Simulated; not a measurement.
# YB12, r2SCAN: a self-consistent calculation at fixed positions

Program: an electronic-structure code (development build), plane waves with its own PAW datasets. The cell matches entry 2310102 of the Crystallography Open Database, at 0.974 times its volume per atom.

## Input

Lengths are in Å, energies in eV and positions fractional. Keys for the starting density, mixing and convergence are left out.

```yaml
crystal:
  lattice:
    - [0.0, 3.71686846, 3.71686846]
    - [3.71686846, 0.0, 3.71686846]
    - [3.71686846, 3.71686846, 0.0]
  atoms:
    - { symbol: "Y", position: [0.0, 0.0, 0.0] }
    - { symbol: B, position: [0.8412, 0.5, 0.5] }
    - { symbol: B, position: [0.8412, 0.5, 0.1588] }
    - { symbol: B, position: [0.5, 0.8412, 0.1588] }
    - { symbol: B, position: [0.5, 0.8412, 0.5] }
    - { symbol: B, position: [0.1588, 0.5, 0.5] }
    - { symbol: B, position: [0.5, 0.1588, 0.5] }
    - { symbol: B, position: [0.5, 0.1588, 0.8412] }
    - { symbol: B, position: [0.1588, 0.5, 0.8412] }
    - { symbol: B, position: [0.1588, 0.8412, 0.5] }
    - { symbol: B, position: [0.5, 0.5, 0.8412] }
    - { symbol: B, position: [0.5, 0.5, 0.1588] }
    - { symbol: B, position: [0.8412, 0.1588, 0.5] }
kpoints:
  mp_grid: { grid: [4, 4, 4], shift: [0.0, 0.0, 0.0] }
magnetization:
  spin_polarized: false
scf:
  occupations: { method: fermi_dirac }
  lower_state_search: "off"
hamiltonian:
  pseudopotentials: { kind: paw }
  xc: r2scan
basis:
  ecutwfc: 500
```

## Result

- Free energy: -5741.5877 eV per cell, -441.6606 eV per atom (its zero depends on the PAW datasets)
- Energy extrapolated to zero smearing: -5741.5375 eV per cell
- Valence electrons: 47
- k-points at the start of the run: 8
- Spin: not polarised

Electrons near each atom are the smooth valence density's integral over a sphere (radii in Å: Y 1.40, B 1.15). The spheres may overlap, only waves up to 11 Å⁻¹ are summed, and the values aren't ionic charges.

| Atom | Electrons |
|---|---|
| Y 1 | 9.07 |
| B 2 | 3.49 |
| B 3 | 3.49 |
| B 4 | 3.49 |
| B 5 | 3.49 |
| B 6 | 3.49 |
| B 7 | 3.49 |
| B 8 | 3.49 |
| B 9 | 3.49 |
| B 10 | 3.49 |
| B 11 | 3.49 |
| B 12 | 3.49 |
| B 13 | 3.49 |

Long-wave Fourier components of the smooth valence density, as its integral over the cell times exp(-iG·r), in electrons:

| h k l | d, Å | Re | Im |
|---|---|---|---|
| 0 0 1 | 4.292 | 1.66 | 0.00 |
| 0 1 0 | 4.292 | 1.66 | 0.00 |
| 1 0 0 | 4.292 | 1.66 | 0.00 |
| 1 1 1 | 4.292 | 1.66 | 0.00 |
| 0 1 1 | 3.717 | 5.79 | 0.00 |
| 1 0 1 | 3.717 | 5.79 | 0.00 |
| 1 1 0 | 3.717 | 5.79 | 0.00 |
| 0 1 -1 | 2.628 | 0.81 | 0.00 |
| 1 0 -1 | 2.628 | 0.81 | 0.00 |
| 1 1 2 | 2.628 | 0.81 | 0.00 |
| 1 2 1 | 2.628 | 0.81 | 0.00 |
| 1 -1 0 | 2.628 | 0.81 | 0.00 |
| 2 1 1 | 2.628 | 0.81 | 0.00 |
| 0 1 2 | 2.241 | 5.74 | 0.00 |

This state isn't known to be the ground state.
